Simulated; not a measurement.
# Pt4CeCd, PBE +U with spin-orbit coupling: a self-consistent calculation at fixed positions

Program: an electronic-structure code (development build), plane waves with its own PAW datasets. The cell is a known structure type with other elements put in, then strained and with its atoms displaced. It was generated, and needn't be a real material.

## Input

Lengths are in Å, energies in eV and positions fractional. Keys for the starting density, mixing and convergence are left out.

```yaml
crystal:
  lattice:
    - [-0.061968, 3.689904, 3.745459]
    - [3.762608, -0.006892, 3.690383]
    - [3.849011, 3.72123, -0.093294]
  atoms:
    - { symbol: Pt, position: [0.625127, 0.637146, 0.609675] }
    - { symbol: Pt, position: [0.110427, 0.622252, 0.619183] }
    - { symbol: Pt, position: [0.631557, 0.624091, 0.128613] }
    - { symbol: Pt, position: [0.618207, 0.117874, 0.641399] }
    - { symbol: Ce, position: [0.240381, 0.243317, 0.256636] }
    - { symbol: Cd, position: [0.984851, 0.012592, 0.999342] }
kpoints:
  mp_grid: { grid: [4, 4, 4], shift: [0.5, 0.0, 0.5] }
magnetization:
  noncollinear: true
  spin_orbit: true
scf:
  occupations: { method: fermi_dirac }
hamiltonian:
  pseudopotentials: { kind: paw_fr }
  xc: pbe
  hubbard:
    projectors: all-electron-ortho-atomic
    sites: [{ species: Cd, l: d, u: 2.88, j: 0.73 }]
basis:
  ecutwfc: 420
```

## Result

- Free energy: -65073.6541 eV per cell, -10845.6090 eV per atom (its zero depends on the PAW datasets)
- Energy extrapolated to zero smearing: -65073.5700 eV per cell
- Valence electrons: 104
- k-points at the start of the run: 32
- Spin: spinor wavefunctions, with every site's spin moment under 0.01 μB

Electrons near each atom are the smooth valence density's integral over a sphere (radii in Å: Pt 1.40, Ce 1.40, Cd 1.40). The spheres may overlap, only waves up to 11 Å⁻¹ are summed, and the values aren't ionic charges.

| Atom | Electrons |
|---|---|
| Pt 1 | 17.23 |
| Pt 2 | 17.18 |
| Pt 3 | 17.15 |
| Pt 4 | 17.20 |
| Ce 5 | 9.39 |
| Cd 6 | 18.77 |

Eigenvalues of the Hubbard occupation matrices (spin and orbital together):

- Cd 6 4d: 0.99 0.99 0.99 0.99 0.99 0.99 1.00 1.00 1.00 1.00

Long-wave Fourier components of the smooth valence density, as its integral over the cell times exp(-iG·r), in electrons:

| h k l | d, Å | Re | Im |
|---|---|---|---|
| 0 0 1 | 4.432 | -4.33 | 11.9 |
| 1 0 0 | 4.383 | -2.30 | 14.9 |
| 0 1 0 | 4.301 | -2.23 | 12.1 |
| 1 1 1 | 4.290 | -3.29 | -12.5 |
| 0 1 1 | 3.834 | 10.9 | -1.16 |
| 1 1 0 | 3.762 | 5.04 | -0.48 |
| 1 0 1 | 3.709 | 8.58 | 1.34 |
| 1 0 -1 | 2.739 | 16.1 | 1.66 |
| 1 1 2 | 2.674 | 15.7 | 0.64 |
| 1 -1 0 | 2.658 | 15.6 | 1.78 |
| 0 1 -1 | 2.655 | 15.7 | -4.23 |
| 1 2 1 | 2.635 | 15.5 | 0.95 |
| 2 1 1 | 2.628 | 15.7 | -1.26 |
| 0 1 2 | 2.333 | 20.7 | 15.2 |

This state isn't known to be the ground state. An open f shell has many self-consistent states, and a run often ends in a higher one.
